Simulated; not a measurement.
# As2Pt2Eu2, a composed functional: a self-consistent calculation at fixed positions

Program: an electronic-structure code (development build), plane waves with its own PAW datasets. The cell is a known structure type with other elements put in, then strained and with its atoms displaced. It was generated, and needn't be a real material.

## Input

Lengths are in Å, energies in eV and positions fractional. Keys for the starting density, mixing and convergence are left out.

```yaml
crystal:
  lattice:
    - [2.247326, 3.888033, -0.004672]
    - [-2.243842, 3.886021, 0.008393]
    - [-0.023746, 0.003905, 8.170689]
  atoms:
    - { symbol: As, position: [0.34401, 0.325385, 0.248916] }
    - { symbol: As, position: [0.672679, 0.674764, 0.753287] }
    - { symbol: Pt, position: [0.347312, 0.331141, 0.751816] }
    - { symbol: Pt, position: [0.665129, 0.655465, 0.25053] }
    - { symbol: Eu, position: [0.99581, 0.004335, 0.996649] }
    - { symbol: Eu, position: [0.005463, 0.00459, 0.498532] }
kpoints:
  mp_grid: { grid: [5, 5, 3], shift: [0.5, 0.0, 0.5] }
magnetization:
  spin_polarized: false
scf:
  occupations: { method: fermi_dirac }
  lower_state_search: "off"
hamiltonian:
  pseudopotentials: { kind: paw }
  xc:
    exchange: { pbe: { weight: 1.0, kappa: 1.069, mu: 0.2732 } }
    correlation: { pbe: { weight: 1.0, beta: 0.0511 } }
basis:
  ecutwfc: 420
```

## Result

- Free energy: -52716.3730 eV per cell, -8786.0622 eV per atom (its zero depends on the PAW datasets)
- Energy extrapolated to zero smearing: -52715.8834 eV per cell
- Valence electrons: 100
- k-points at the start of the run: 38
- Spin: not polarised

Electrons near each atom are the smooth valence density's integral over a sphere (radii in Å: As 1.40, Pt 1.40, Eu 1.40). The spheres may overlap, only waves up to 11 Å⁻¹ are summed, and the values aren't ionic charges.

| Atom | Electrons |
|---|---|
| As 1 | 14.15 |
| As 2 | 14.15 |
| Pt 3 | 17.00 |
| Pt 4 | 16.99 |
| Eu 5 | 14.66 |
| Eu 6 | 14.65 |

Long-wave Fourier components of the smooth valence density, as its integral over the cell times exp(-iG·r), in electrons:

| h k l | d, Å | Re | Im |
|---|---|---|---|
| 0 0 1 | 8.171 | 0.52 | 0.18 |
| 0 0 2 | 4.085 | -26.9 | 1.47 |
| 1 0 0 | 3.890 | -2.98 | 1.11 |
| 0 1 0 | 3.887 | -1.20 | -1.25 |
| 1 1 0 | 3.887 | -0.50 | -0.14 |
| 1 0 -1 | 3.519 | -2.06 | 0.34 |
| 0 1 1 | 3.518 | 1.23 | 1.03 |
| 1 1 1 | 3.511 | -3.86 | -0.21 |
| 1 1 -1 | 3.509 | 3.48 | 1.66 |
| 1 0 1 | 3.506 | 1.64 | 0.96 |
| 0 1 -1 | 3.503 | -1.58 | -1.04 |
| 0 1 2 | 2.824 | 37.4 | 0.23 |
| 1 0 -2 | 2.824 | 39.4 | -1.29 |
| 1 1 2 | 2.817 | 37.4 | -0.84 |

This state isn't known to be the ground state.
